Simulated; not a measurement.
# Ga2As2Dy2, PBE: a self-consistent calculation at fixed positions

Program: an electronic-structure code (development build), plane waves with its own PAW datasets. The cell is a known structure type with other elements put in, then strained and with its atoms displaced. It was generated, and needn't be a real material.

## Input

Lengths are in Å, energies in eV and positions fractional. Keys for the starting density, mixing and convergence are left out.

```yaml
crystal:
  lattice:
    - [3.821697, -0.019058, -0.001847]
    - [-0.019058, 3.823589, -0.027192]
    - [-0.004148, -0.061059, 8.547014]
  atoms:
    - { symbol: Ga, position: [0.059304, 0.003213, 0.998489] }
    - { symbol: Ga, position: [0.518496, 0.562453, 0.989257] }
    - { symbol: As, position: [0.564611, 0.024602, 0.611358] }
    - { symbol: As, position: [0.953514, 0.513195, 0.382688] }
    - { symbol: Dy, position: [0.492431, 0.041523, 0.268905] }
    - { symbol: Dy, position: [0.003118, 0.502182, 0.740242] }
kpoints:
  mp_grid: { grid: [5, 5, 2], shift: [0.5, 0.0, 0.5] }
magnetization:
  spin_polarized: false
scf:
  occupations: { method: fermi_dirac }
  lower_state_search: "off"
hamiltonian:
  pseudopotentials: { kind: paw }
  xc: pbe
basis:
  ecutwfc: 420
```

## Result

- Free energy: -38484.3159 eV per cell, -6414.0526 eV per atom (its zero depends on the PAW datasets)
- Energy extrapolated to zero smearing: -38483.6128 eV per cell
- Valence electrons: 96
- k-points at the start of the run: 25
- Spin: not polarised

Electrons near each atom are the smooth valence density's integral over a sphere (radii in Å: Ga 1.40, As 1.40, Dy 1.40). The spheres may overlap, only waves up to 11 Å⁻¹ are summed, and the values aren't ionic charges.

| Atom | Electrons |
|---|---|
| Ga 1 | 12.14 |
| Ga 2 | 12.14 |
| As 3 | 14.05 |
| As 4 | 14.07 |
| Dy 5 | 18.05 |
| Dy 6 | 18.03 |

Long-wave Fourier components of the smooth valence density, as its integral over the cell times exp(-iG·r), in electrons:

| h k l | d, Å | Re | Im |
|---|---|---|---|
| 0 0 1 | 8.546 | -0.14 | 0.65 |
| 0 0 2 | 4.273 | -6.08 | 3.55 |
| 0 1 0 | 3.823 | 0.17 | -0.71 |
| 1 0 0 | 3.822 | -0.16 | 4.40 |
| 0 1 -1 | 3.509 | 2.12 | 18.1 |
| 1 0 -1 | 3.490 | 1.28 | -21.6 |
| 1 0 1 | 3.487 | -0.96 | 5.50 |
| 0 1 1 | 3.471 | -2.49 | -8.75 |
| 0 1 -2 | 2.870 | 4.09 | 21.8 |
| 1 0 -2 | 2.850 | -2.37 | -13.3 |
| 0 0 3 | 2.849 | 34.7 | 2.08 |
| 1 0 2 | 2.847 | -0.36 | 12.0 |
| 0 1 2 | 2.829 | 0.14 | -9.85 |
| 1 -1 0 | 2.716 | -24.5 | -5.22 |

This state isn't known to be the ground state.
